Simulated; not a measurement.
# O8Ga2P2, PBE: a self-consistent calculation at fixed positions

Program: an electronic-structure code (development build), plane waves with its own PAW datasets. The cell is strained, with displaced atoms. It was generated, and needn't be a real material.

## Input

Lengths are in Å, energies in eV and positions fractional. Keys for the starting density, mixing and convergence are left out.

```yaml
crystal:
  lattice:
    - [3.57627, 3.600052, 0.000996]
    - [3.571478, -3.595242, -0.030503]
    - [0.029041, -0.031114, -6.963187]
  atoms:
    - { symbol: O, position: [0.234086, 0.170591, 0.811666] }
    - { symbol: O, position: [0.779192, 0.827831, 0.319273] }
    - { symbol: O, position: [0.178099, 0.217309, 0.198578] }
    - { symbol: O, position: [0.826868, 0.766619, 0.694618] }
    - { symbol: O, position: [0.616398, 0.258958, 0.037323] }
    - { symbol: O, position: [0.390917, 0.715293, 0.529366] }
    - { symbol: O, position: [0.265951, 0.629487, 0.972501] }
    - { symbol: O, position: [0.736887, 0.388277, 0.467633] }
    - { symbol: Ga, position: [0.180683, 0.809035, 0.764091] }
    - { symbol: Ga, position: [0.803084, 0.189682, 0.257501] }
    - { symbol: P, position: [0.335914, 0.307333, 0.003768] }
    - { symbol: P, position: [0.690503, 0.676226, 0.50128] }
kpoints:
  mp_grid: { grid: [4, 4, 3], shift: [0.0, 0.0, 0.0] }
magnetization:
  spin_polarized: false
scf:
  occupations: { method: fermi_dirac }
  lower_state_search: "off"
hamiltonian:
  pseudopotentials: { kind: paw }
  xc: pbe
basis:
  ecutwfc: 420
```

## Result

- Free energy: -13621.2908 eV per cell, -1135.1076 eV per atom (its zero depends on the PAW datasets)
- Energy extrapolated to zero smearing: -13621.2908 eV per cell
- Valence electrons: 84
- k-points at the start of the run: 26
- Spin: not polarised

Electrons near each atom are the smooth valence density's integral over a sphere (radii in Å: O 0.95, Ga 1.40, P 1.39). The spheres may overlap, only waves up to 11 Å⁻¹ are summed, and the values aren't ionic charges.

| Atom | Electrons |
|---|---|
| O 1 | 5.84 |
| O 2 | 5.91 |
| O 3 | 5.78 |
| O 4 | 5.86 |
| O 5 | 6.00 |
| O 6 | 5.87 |
| O 7 | 5.82 |
| O 8 | 5.98 |
| Ga 9 | 12.98 |
| Ga 10 | 12.95 |
| P 11 | 8.74 |
| P 12 | 9.66 |

Long-wave Fourier components of the smooth valence density, as the integral over the cell of the density times exp(-iG·r), in electrons:

| h k l | d, Å | Re | Im |
|---|---|---|---|
| 0 0 1 | 6.963 | 0.00 | -0.47 |
| 1 0 0 | 5.074 | 2.55 | 0.60 |
| 0 1 0 | 5.067 | 2.88 | 0.45 |
| 0 1 1 | 4.121 | -22.0 | -13.8 |
| 1 0 -1 | 4.101 | -22.9 | -17.3 |
| 1 0 1 | 4.100 | 22.3 | -15.6 |
| 0 1 -1 | 4.074 | 25.2 | -12.8 |
| 1 -1 0 | 3.598 | -2.76 | -1.95 |
| 1 1 0 | 3.574 | 15.4 | 1.07 |
| 0 0 2 | 3.481 | -11.3 | 3.17 |
| 1 -1 -1 | 3.208 | -16.9 | -2.43 |
| 1 1 1 | 3.190 | 0.64 | 10.0 |
| 1 -1 1 | 3.185 | 13.5 | -1.19 |
| 1 1 -1 | 3.169 | 0.76 | 11.1 |

This state isn't known to be the ground state.
